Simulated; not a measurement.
# KAs2Li, r2SCAN: a self-consistent calculation at fixed positions

Program: an electronic-structure code (development build), plane waves with its own PAW datasets. The cell is a known structure type with other elements put in, at an estimated volume, with no exact symmetry. It was generated, and needn't be a real material.

## Input

Lengths are in Å, energies in eV and positions fractional. Keys for the starting density, mixing and convergence are left out.

```yaml
crystal:
  lattice:
    - [-0.07343996, 3.36626358, 3.34401116]
    - [3.42543105, -0.06864421, 3.33921542]
    - [3.55217003, 3.48820781, -0.19538319]
  atoms:
    - { symbol: K, position: [0.448943, 0.480709, 0.525108] }
    - { symbol: As, position: [0.292807, 0.270114, 0.191976] }
    - { symbol: As, position: [0.703591, 0.765435, 0.78519] }
    - { symbol: Li, position: [0.953215, 0.980821, 0.98067] }
kpoints:
  mp_grid: { grid: [5, 5, 4], shift: [0.5, 0.0, 0.0] }
magnetization:
  spin_polarized: false
scf:
  occupations: { method: fermi_dirac }
  lower_state_search: "off"
hamiltonian:
  pseudopotentials: { kind: paw }
  xc: r2scan
basis:
  ecutwfc: 500
```

## Result

- Free energy: -11476.3532 eV per cell, -2869.0883 eV per atom (its zero depends on the PAW datasets)
- Energy extrapolated to zero smearing: -11476.3153 eV per cell
- Valence electrons: 42
- k-points at the start of the run: 51
- Spin: not polarised

Electrons near each atom are the smooth valence density's integral over a sphere (radii in Å: K 1.40, As 1.40, Li 1.40). The spheres may overlap, only waves up to 11 Å⁻¹ are summed, and the values aren't ionic charges.

| Atom | Electrons |
|---|---|
| K 1 | 8.06 |
| As 2 | 13.83 |
| As 3 | 13.84 |
| Li 4 | 2.63 |

Long-wave Fourier components of the smooth valence density, as its integral over the cell times exp(-iG·r), in electrons:

| h k l | d, Å | Re | Im |
|---|---|---|---|
| 0 0 1 | 4.184 | 2.71 | 1.78 |
| 1 0 0 | 3.991 | -10.4 | -1.40 |
| 0 1 0 | 3.987 | -4.42 | -0.45 |
| 1 1 1 | 3.880 | -4.05 | -0.62 |
| 0 1 1 | 3.521 | -13.6 | 1.13 |
| 1 0 1 | 3.457 | -14.4 | -0.08 |
| 1 1 0 | 3.431 | -13.9 | 5.32 |
| 1 0 -1 | 2.530 | 20.2 | 1.33 |
| 0 1 -1 | 2.505 | 22.1 | -1.92 |
| 1 1 2 | 2.483 | 22.0 | 2.24 |
| 1 -1 0 | 2.451 | 22.0 | 3.12 |
| 1 2 1 | 2.390 | 21.6 | 0.17 |
| 2 1 1 | 2.372 | 20.2 | 3.10 |
| 0 1 2 | 2.168 | -10.2 | 0.93 |

This state isn't known to be the ground state.
